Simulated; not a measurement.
# Se4I4As4, a composed functional: a self-consistent calculation at fixed positions

Program: an electronic-structure code (development build), plane waves with its own PAW datasets. The cell is disordered. It was generated, and needn't be a real material.

## Input

Lengths are in Å, energies in eV and positions fractional. Keys for the starting density, mixing and convergence are left out.

```yaml
crystal:
  lattice:
    - [7.428921, 0.192811, 0.911465]
    - [-0.633428, 7.303736, 0.273932]
    - [-0.395008, 0.056926, 7.539859]
  atoms:
    - { symbol: Se, position: [0.11234, 0.55598, 0.869311] }
    - { symbol: Se, position: [0.839575, 0.327177, 0.180621] }
    - { symbol: Se, position: [0.89632, 0.307634, 0.614277] }
    - { symbol: Se, position: [0.062212, 0.920796, 0.610771] }
    - { symbol: I, position: [0.255128, 0.240506, 0.336711] }
    - { symbol: I, position: [0.11071, 0.665549, 0.287618] }
    - { symbol: I, position: [0.66441, 0.894546, 0.807323] }
    - { symbol: I, position: [0.247634, 0.996563, 0.969111] }
    - { symbol: As, position: [0.437852, 0.339347, 0.707953] }
    - { symbol: As, position: [0.682256, 0.629758, 0.46174] }
    - { symbol: As, position: [0.505774, 0.561744, 0.096842] }
    - { symbol: As, position: [0.582088, 0.971394, 0.234105] }
kpoints:
  mp_grid: { grid: [3, 3, 3], shift: [0.5, 0.0, 0.0] }
magnetization:
  spin_polarized: false
scf:
  occupations: { method: fermi_dirac }
  lower_state_search: "off"
hamiltonian:
  pseudopotentials: { kind: paw }
  xc: { exchange: rpw86, correlation: pbe }
basis:
  ecutwfc: 420
```

## Result

- Free energy: -71819.5391 eV per cell, -5984.9616 eV per atom (its zero depends on the PAW datasets)
- Energy extrapolated to zero smearing: -71819.3477 eV per cell
- Valence electrons: 192
- k-points at the start of the run: 14
- Spin: not polarised

Electrons near each atom are the smooth valence density's integral over a sphere (radii in Å: Se 1.40, I 1.40, As 1.40). The spheres may overlap, only waves up to 11 Å⁻¹ are summed, and the values aren't ionic charges.

| Atom | Electrons |
|---|---|
| Se 1 | 14.55 |
| Se 2 | 14.57 |
| Se 3 | 14.56 |
| Se 4 | 14.56 |
| I 5 | 14.91 |
| I 6 | 14.95 |
| I 7 | 14.92 |
| I 8 | 14.94 |
| As 9 | 13.41 |
| As 10 | 13.47 |
| As 11 | 13.44 |
| As 12 | 13.45 |

Long-wave Fourier components of the smooth valence density, as its integral over the cell times exp(-iG·r), in electrons:

| h k l | d, Å | Re | Im |
|---|---|---|---|
| 0 0 1 | 7.521 | -1.56 | -5.57 |
| 1 0 0 | 7.456 | 4.19 | -6.42 |
| 0 1 0 | 7.314 | -8.48 | -1.07 |
| 1 0 1 | 5.499 | -16.2 | -4.78 |
| 0 1 1 | 5.389 | 2.65 | 18.4 |
| 1 -1 0 | 5.383 | -2.73 | -2.63 |
| 1 0 -1 | 5.112 | -15.5 | -20.4 |
| 0 1 -1 | 5.109 | 4.33 | -1.38 |
| 1 1 0 | 5.074 | -9.25 | -7.47 |
| 1 -1 1 | 4.405 | -19.8 | 21.9 |
| 1 1 1 | 4.386 | -14.2 | 7.55 |
| 1 -1 -1 | 4.350 | -20.9 | -3.28 |
| 1 1 -1 | 4.047 | 13.4 | -4.24 |
| 0 0 2 | 3.761 | -25.8 | -6.23 |

This state isn't known to be the ground state.
